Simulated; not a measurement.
# PtRu2, r2SCAN: a self-consistent calculation at fixed positions

Program: an electronic-structure code (development build), plane waves with its own PAW datasets. The cell is a known structure type with other elements put in, at an estimated volume. It was generated, and needn't be a real material.

## Input

Lengths are in Å, energies in eV and positions fractional. Keys for the starting density, mixing and convergence are left out.

```yaml
crystal:
  lattice:
    - [0.0, 2.79273388, 2.79273388]
    - [2.79273388, 0.0, 2.79273388]
    - [2.79273388, 2.79273388, 0.0]
  atoms:
    - { symbol: Pt, position: [0.0, 0.0, 0.0] }
    - { symbol: Ru, position: [0.25, 0.25, 0.25] }
    - { symbol: Ru, position: [0.75, 0.75, 0.75] }
kpoints:
  mp_grid: { grid: [6, 6, 6], shift: [0.0, 0.0, 0.0] }
magnetization:
  spin_polarized: false
scf:
  occupations: { method: fermi_dirac }
  lower_state_search: "off"
hamiltonian:
  pseudopotentials: { kind: paw }
  xc: r2scan
basis:
  ecutwfc: 500
```

## Result

- Free energy: -24314.6808 eV per cell, -8104.8936 eV per atom (its zero depends on the PAW datasets)
- Energy extrapolated to zero smearing: -24314.6097 eV per cell
- Valence electrons: 50
- k-points at the start of the run: 16
- Spin: not polarised

Electrons near each atom are the smooth valence density's integral over a sphere (radii in Å: Pt 1.40, Ru 1.40). The spheres may overlap, only waves up to 11 Å⁻¹ are summed, and the values aren't ionic charges.

| Atom | Electrons |
|---|---|
| Pt 1 | 18.02 |
| Ru 2 | 15.69 |
| Ru 3 | 15.69 |

Long-wave Fourier components of the smooth valence density, as its integral over the cell times exp(-iG·r), in electrons:

| h k l | d, Å | Re | Im |
|---|---|---|---|
| 0 0 1 | 3.225 | 11.5 | 0.00 |
| 0 1 0 | 3.225 | 11.5 | 0.00 |
| 1 0 0 | 3.225 | 11.5 | 0.00 |
| 1 1 1 | 3.225 | 11.5 | 0.00 |
| 0 1 1 | 2.793 | -7.92 | 0.00 |
| 1 0 1 | 2.793 | -7.92 | 0.00 |
| 1 1 0 | 2.793 | -7.92 | 0.00 |
| 0 1 -1 | 1.975 | 17.5 | 0.00 |
| 1 0 -1 | 1.975 | 17.5 | 0.00 |
| 1 1 2 | 1.975 | 17.5 | 0.00 |
| 1 2 1 | 1.975 | 17.5 | 0.00 |
| 1 -1 0 | 1.975 | 17.5 | 0.00 |
| 2 1 1 | 1.975 | 17.5 | 0.00 |
| 0 1 2 | 1.684 | 4.38 | 0.00 |

This state isn't known to be the ground state.
